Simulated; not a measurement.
# Mo2Cl4, PBE with spin-orbit coupling: a self-consistent calculation at fixed positions

Program: an electronic-structure code (development build), plane waves with its own PAW datasets. The cell is a known structure type with other elements put in, at an estimated volume. It was generated, and needn't be a real material.

## Input

Lengths are in Å, energies in eV and positions fractional. Keys for the starting density, mixing and convergence are left out.

```yaml
crystal:
  lattice:
    - [0.0, 6.329044, 0.0]
    - [-3.65408, 4.219359, 5.990464]
    - [0.0, 4.219359, 5.990464]
  atoms:
    - { symbol: Mo, position: [0.0, 0.0, 0.0], spin: 2, spin_axis: [0.0, 1.0, 0.0] }
    - { symbol: Mo, position: [0.5, 0.5, 0.5], spin: 2, spin_axis: [0.0, 1.0, 0.0] }
    - { symbol: Cl, position: [0.0, 0.5, 0.25] }
    - { symbol: Cl, position: [0.5, 0.0, 0.75] }
    - { symbol: Cl, position: [0.0, 0.5, 0.75] }
    - { symbol: Cl, position: [0.5, 0.0, 0.25] }
kpoints:
  mp_grid: { grid: [4, 5, 6], shift: [0.0, 0.0, 0.0] }
magnetization:
  noncollinear: true
  spin_orbit: true
scf:
  occupations: { method: methfessel_paxton, width: 0.0148 }
hamiltonian:
  pseudopotentials: { kind: paw_fr }
  xc: pbe
basis:
  ecutwfc: 420
```

## Result

- Free energy: -14233.9857 eV per cell, -2372.3309 eV per atom (its zero depends on the PAW datasets)
- Energy extrapolated to zero smearing: -14233.9857 eV per cell
- Valence electrons: 56
- k-points at the start of the run: 62
- Spin: spinor wavefunctions
- Total spin moment of the cell: about (-4.0, 0.6, 0.1) μB

Electrons near each atom are the smooth valence density's integral over a sphere (radii in Å: Mo 1.40, Cl 1.28). The spheres may overlap, only waves up to 11 Å⁻¹ are summed, and the values aren't ionic charges. The spin moments are the program's own, under a smooth weight round each atom that overlaps its neighbours', so an atom can show some of a neighbour's spin and they needn't add up to the total.

| Atom | Electrons | Spin moment (x, y, z), μB |
|---|---|---|
| Mo 1 | 12.37 | -1.38, 0.19, 0.05 |
| Mo 2 | 12.37 | -1.38, 0.19, 0.05 |
| Cl 3 | 6.23 | -0.05, 0.01, 0.00 |
| Cl 4 | 6.23 | -0.05, 0.01, 0.00 |
| Cl 5 | 6.23 | -0.05, 0.01, 0.00 |
| Cl 6 | 6.23 | -0.05, 0.01, 0.00 |

Long-wave Fourier components of the smooth valence density, as its integral over the cell times exp(-iG·r), in electrons:

| h k l | d, Å | Re | Im |
|---|---|---|---|
| 0 1 1 | 5.990 | 23.5 | 0.00 |
| 1 0 1 | 3.117 | 16.0 | 0.00 |
| 1 2 1 | 3.117 | 16.0 | 0.00 |
| 2 1 1 | 3.117 | 16.0 | 0.00 |
| 0 2 2 | 2.995 | 1.64 | 0.00 |
| 1 1 0 | 2.985 | 1.56 | 0.00 |
| 1 -1 0 | 2.985 | 1.56 | 0.00 |
| 2 2 2 | 2.985 | 1.56 | 0.00 |
| 1 1 2 | 2.587 | 23.8 | 0.00 |
| 1 3 2 | 2.587 | 23.8 | 0.00 |
| 2 0 0 | 2.587 | 23.8 | 0.00 |
| 1 0 -1 | 2.375 | 11.6 | 0.00 |
| 1 -2 -1 | 2.375 | 11.6 | 0.00 |
| 2 3 3 | 2.375 | 11.6 | 0.00 |

This state isn't known to be the ground state.
